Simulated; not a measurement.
# I2Tm2O8Bi4, a composed functional: a self-consistent calculation at fixed positions

Program: an electronic-structure code (development build), plane waves with its own PAW datasets. The cell is a slab in vacuum. It was generated, and needn't be a real material.

## Input

Lengths are in Å, energies in eV and positions fractional. Keys for the starting density, mixing and convergence are left out.

```yaml
crystal:
  lattice:
    - [3.973234, 0.0, 0.0]
    - [-0.530627, 9.68775, 0.0]
    - [0.0, 0.0, 22.62156417]
  atoms:
    - { symbol: I, position: [0.005887, 0.50972, 0.37625141] }
    - { symbol: I, position: [0.978716, 0.490016, 0.54006924] }
    - { symbol: Tm, position: [0.006262, 0.011973, 0.37574767] }
    - { symbol: Tm, position: [0.978108, 0.989779, 0.54033054] }
    - { symbol: O, position: [0.503164, 0.869586, 0.37840542] }
    - { symbol: O, position: [0.48027, 0.853604, 0.54285485] }
    - { symbol: O, position: [0.000826, 0.854546, 0.46003626] }
    - { symbol: O, position: [0.963359, 0.850285, 0.62349637] }
    - { symbol: O, position: [0.497702, 0.137591, 0.38098143] }
    - { symbol: O, position: [0.475605, 0.125488, 0.54335859] }
    - { symbol: O, position: [0.992339, 0.128687, 0.46599385] }
    - { symbol: O, position: [0.977245, 0.126586, 0.62409303] }
    - { symbol: Bi, position: [0.500689, 0.735399, 0.46106611] }
    - { symbol: Bi, position: [0.479069, 0.727199, 0.62205291] }
    - { symbol: Bi, position: [0.505343, 0.256295, 0.46108916] }
    - { symbol: Bi, position: [0.492584, 0.256268, 0.62425233] }
kpoints:
  mp_grid: { grid: [5, 2, 1], shift: [0.0, 0.5, 0.0] }
magnetization:
  spin_polarized: false
scf:
  occupations: { method: fermi_dirac }
  lower_state_search: standard
hamiltonian:
  pseudopotentials: { kind: paw }
  xc: { exchange: r2scan, correlation: pbe }
efield:
  axis: 3
  dipole_correction: true
basis:
  ecutwfc: 500
```

## Result

- Free energy: -95084.3053 eV per cell, -5942.7691 eV per atom (its zero depends on the PAW datasets)
- Energy extrapolated to zero smearing: -95083.9863 eV per cell
- Valence electrons: 188
- k-points at the start of the run: 5
- Spin: not polarised

Electrons near each atom are the smooth valence density's integral over a sphere (radii in Å: I 1.40, Tm 1.40, O 0.95, Bi 1.40). The spheres may overlap, only waves up to 11 Å⁻¹ are summed, and the values aren't ionic charges.

| Atom | Electrons |
|---|---|
| I 1 | 15.07 |
| I 2 | 15.10 |
| Tm 3 | 20.71 |
| Tm 4 | 20.96 |
| O 5 | 5.58 |
| O 6 | 5.74 |
| O 7 | 5.71 |
| O 8 | 5.61 |
| O 9 | 5.67 |
| O 10 | 5.70 |
| O 11 | 5.74 |
| O 12 | 5.57 |
| Bi 13 | 12.67 |
| Bi 14 | 12.63 |
| Bi 15 | 12.68 |
| Bi 16 | 12.57 |

Long-wave Fourier components of the smooth valence density, as its integral over the cell times exp(-iG·r), in electrons:

| h k l | d, Å | Re | Im |
|---|---|---|---|
| 0 0 1 | 22.622 | -157 | -3.92 |
| 0 0 2 | 11.311 | 81.4 | 4.18 |
| 0 1 0 | 9.688 | 38.1 | 0.90 |
| 0 1 1 | 8.905 | -32.7 | -4.29 |
| 0 1 -1 | 8.905 | -31.4 | 2.28 |
| 0 0 3 | 7.540 | -4.03 | 0.81 |
| 0 1 2 | 7.358 | 18.4 | 5.06 |
| 0 1 -2 | 7.358 | 16.1 | -2.73 |
| 0 1 3 | 5.950 | -2.61 | -1.61 |
| 0 1 -3 | 5.950 | 0.10 | -0.52 |
| 0 0 4 | 5.655 | -37.6 | -9.46 |
| 0 1 4 | 4.884 | -7.12 | -5.21 |
| 0 1 -4 | 4.884 | -9.19 | 6.27 |
| 0 2 0 | 4.844 | 15.0 | -4.34 |

This state isn't known to be the ground state.
